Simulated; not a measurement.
# Ni2P4, r2SCAN: a self-consistent calculation at fixed positions

Program: an electronic-structure code (development build), plane waves with its own PAW datasets. The cell is a crystal's, with a point defect. It was generated, and needn't be a real material. It carries a charge of -2 e.

## Input

Lengths are in Å, energies in eV and positions fractional. Keys for the starting density, mixing and convergence are left out.

```yaml
crystal:
  lattice:
    - [3.238263, 2.84427, -0.002029]
    - [3.264031, -2.873484, -0.043329]
    - [-2.802706, -0.023282, -4.943142]
  atoms:
    - { symbol: Ni, position: [0.003912, 0.982282, 0.019853] }
    - { symbol: P, position: [0.460314, 0.468952, 0.446306] }
    - { symbol: P, position: [0.325744, 0.615772, 0.892863] }
    - { symbol: Ni, position: [0.907765, 0.156552, 0.646303] }
    - { symbol: P, position: [0.754761, 0.405626, 0.185296] }
    - { symbol: P, position: [0.093537, 0.795833, 0.32309] }
kpoints:
  mp_grid: { grid: [5, 5, 4], shift: [0.5, 0.0, 0.0] }
magnetization:
  spin_polarized: false
scf:
  occupations: { method: fermi_dirac }
  lower_state_search: "off"
hamiltonian:
  pseudopotentials: { kind: paw }
  xc: r2scan
total_charge: -2
basis:
  ecutwfc: 500
```

## Result

- Free energy: -14703.8685 eV per cell, -2450.6448 eV per atom (its zero depends on the PAW datasets)
- Energy extrapolated to zero smearing: -14703.8172 eV per cell
- Valence electrons: 58
- k-points at the start of the run: 51
- Spin: not polarised

Electrons near each atom are the smooth valence density's integral over a sphere (radii in Å: Ni 1.38, P 1.39). The spheres may overlap, only waves up to 11 Å⁻¹ are summed, and the values aren't ionic charges.

| Atom | Electrons |
|---|---|
| Ni 1 | 18.65 |
| P 2 | 5.14 |
| P 3 | 4.97 |
| Ni 4 | 17.87 |
| P 5 | 5.42 |
| P 6 | 5.62 |

Long-wave Fourier components of the smooth valence density, as the integral over the cell of the density times exp(-iG·r), in electrons:

| h k l | d, Å | Re | Im |
|---|---|---|---|
| 0 0 1 | 4.962 | 5.51 | 5.66 |
| 0 1 0 | 4.059 | 17.3 | -8.57 |
| 1 0 0 | 3.999 | 26.5 | 6.00 |
| 1 0 -1 | 3.848 | 12.1 | -11.1 |
| 0 1 -1 | 3.842 | -0.31 | 3.70 |
| 1 1 -1 | 3.236 | 1.52 | -3.69 |
| 1 -1 0 | 2.859 | 13.2 | 10.3 |
| 1 1 0 | 2.839 | 30.4 | -3.17 |
| 0 1 1 | 2.723 | 16.9 | 12.7 |
| 1 0 1 | 2.685 | 2.09 | 1.58 |
| 1 1 -2 | 2.598 | 16.1 | 15.4 |
| 1 0 -2 | 2.550 | -1.35 | 10.9 |
| 0 1 -2 | 2.532 | 21.2 | 14.2 |
| 1 -1 -1 | 2.493 | 23.1 | -7.13 |

This state isn't known to be the ground state. Spin polarisation was switched off, and a magnetic state may lie much lower.
